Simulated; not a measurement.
# CuO2Cr, PBE: a self-consistent calculation at fixed positions

Program: an electronic-structure code (development build), plane waves with its own PAW datasets. The cell is strained, with displaced atoms. It was generated, and needn't be a real material.

## Input

Lengths are in Å, energies in eV and positions fractional. Keys for the starting density, mixing and convergence are left out.

```yaml
crystal:
  lattice:
    - [2.9463, 0.065347, 3.2e-05]
    - [-1.416558, 2.539938, -0.037016]
    - [-0.037668, -1.796972, 5.590162]
  atoms:
    - { symbol: Cu, position: [0.006385, 0.002886, 0.002133] }
    - { symbol: O, position: [0.094566, 0.20204, 0.319782] }
    - { symbol: O, position: [0.901816, 0.79125, 0.680878] }
    - { symbol: Cr, position: [0.50324, 0.998929, 0.499173] }
kpoints:
  mp_grid: { grid: [7, 7, 3], shift: [0.0, 0.0, 0.5] }
magnetization:
  spin_polarized: false
scf:
  occupations: { method: fermi_dirac }
  lower_state_search: "off"
hamiltonian:
  pseudopotentials: { kind: paw }
  xc: pbe
basis:
  ecutwfc: 420
```

## Result

- Free energy: -11137.1621 eV per cell, -2784.2905 eV per atom (its zero depends on the PAW datasets)
- Energy extrapolated to zero smearing: -11137.0770 eV per cell
- Valence electrons: 45
- k-points at the start of the run: 74
- Spin: not polarised

Electrons near each atom are the smooth valence density's integral over a sphere (radii in Å: Cu 1.40, O 0.95, Cr 1.40). The spheres may overlap, only waves up to 11 Å⁻¹ are summed, and the values aren't ionic charges.

| Atom | Electrons |
|---|---|
| Cu 1 | 19.29 |
| O 2 | 5.80 |
| O 3 | 5.78 |
| Cr 4 | 14.26 |

Long-wave Fourier components of the smooth valence density, as its integral over the cell times exp(-iG·r), in electrons:

| h k l | d, Å | Re | Im |
|---|---|---|---|
| 0 0 1 | 5.564 | 0.57 | -0.28 |
| 0 0 2 | 2.782 | 17.5 | -0.26 |
| 1 0 0 | 2.568 | 11.6 | -0.29 |
| 0 1 -1 | 2.551 | 11.0 | 0.07 |
| 1 0 -1 | 2.496 | 22.7 | -0.54 |
| 1 -1 0 | 2.474 | 10.9 | -0.12 |
| 0 1 0 | 2.436 | 23.1 | -0.14 |
| 1 -1 1 | 2.411 | 22.7 | -0.65 |
| 0 1 -2 | 2.217 | 13.4 | -0.08 |
| 1 0 1 | 2.196 | 13.6 | -0.82 |
| 1 -1 -1 | 2.135 | 13.1 | -0.29 |
| 1 0 -2 | 2.068 | -1.22 | -0.04 |
| 1 -1 2 | 2.019 | -1.20 | -0.37 |
| 0 1 1 | 2.008 | -1.19 | -0.56 |

This state isn't known to be the ground state.
